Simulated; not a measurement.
# Se4Ge2, r2SCAN: a self-consistent calculation at fixed positions

Program: an electronic-structure code (development build), plane waves with its own PAW datasets. The cell is a known structure type with other elements put in, at an estimated volume. It was generated, and needn't be a real material.

## Input

Lengths are in Å, energies in eV and positions fractional. Keys for the starting density, mixing and convergence are left out.

```yaml
crystal:
  lattice:
    - [3.969159, 0.0, 0.0]
    - [0.0, 3.969159, 0.0]
    - [0.0, 0.0, 8.098055]
  atoms:
    - { symbol: Se, position: [0.0, 0.0, 0.0] }
    - { symbol: Se, position: [0.5, 0.5, 0.0] }
    - { symbol: Se, position: [0.5, 0.0, 0.63] }
    - { symbol: Se, position: [0.0, 0.5, 0.37] }
    - { symbol: Ge, position: [0.5, 0.0, 0.27] }
    - { symbol: Ge, position: [0.0, 0.5, 0.73] }
kpoints:
  mp_grid: { grid: [5, 5, 3], shift: [0.5, 0.5, 0.5] }
magnetization:
  spin_polarized: false
scf:
  occupations: { method: fermi_dirac, width: 0.0943 }
  lower_state_search: "off"
hamiltonian:
  pseudopotentials: { kind: paw }
  xc: r2scan
basis:
  ecutwfc: 500
```

## Result

- Free energy: -30516.6284 eV per cell, -5086.1047 eV per atom (its zero depends on the PAW datasets)
- Energy extrapolated to zero smearing: -30516.5392 eV per cell
- Valence electrons: 92
- k-points at the start of the run: 12
- Spin: not polarised

Electrons near each atom are the smooth valence density's integral over a sphere (radii in Å: Se 1.40, Ge 1.40). The spheres may overlap, only waves up to 11 Å⁻¹ are summed, and the values aren't ionic charges.

| Atom | Electrons |
|---|---|
| Se 1 | 14.84 |
| Se 2 | 14.84 |
| Se 3 | 14.83 |
| Se 4 | 14.83 |
| Ge 5 | 12.43 |
| Ge 6 | 12.43 |

Long-wave Fourier components of the smooth valence density, as the integral over the cell of the density times exp(-iG·r), in electrons:

| h k l | d, Å | Re | Im |
|---|---|---|---|
| 0 0 1 | 8.098 | 6.08 | 0.00 |
| 0 0 2 | 4.049 | 2.27 | 0.00 |
| 0 1 1 | 3.564 | 0.00 | -3.18 |
| 0 1 -1 | 3.564 | 0.00 | 3.18 |
| 1 0 1 | 3.564 | 0.00 | 3.18 |
| 1 0 -1 | 3.564 | 0.00 | -3.18 |
| 0 1 2 | 2.834 | 0.00 | -16.3 |
| 0 1 -2 | 2.834 | 0.00 | 16.3 |
| 1 0 2 | 2.834 | 0.00 | 16.3 |
| 1 0 -2 | 2.834 | 0.00 | -16.3 |
| 1 1 0 | 2.807 | -18.3 | 0.00 |
| 1 -1 0 | 2.807 | -18.3 | 0.00 |
| 0 0 3 | 2.699 | 42.1 | 0.00 |
| 1 1 1 | 2.652 | 35.8 | 0.00 |

This state isn't known to be the ground state.
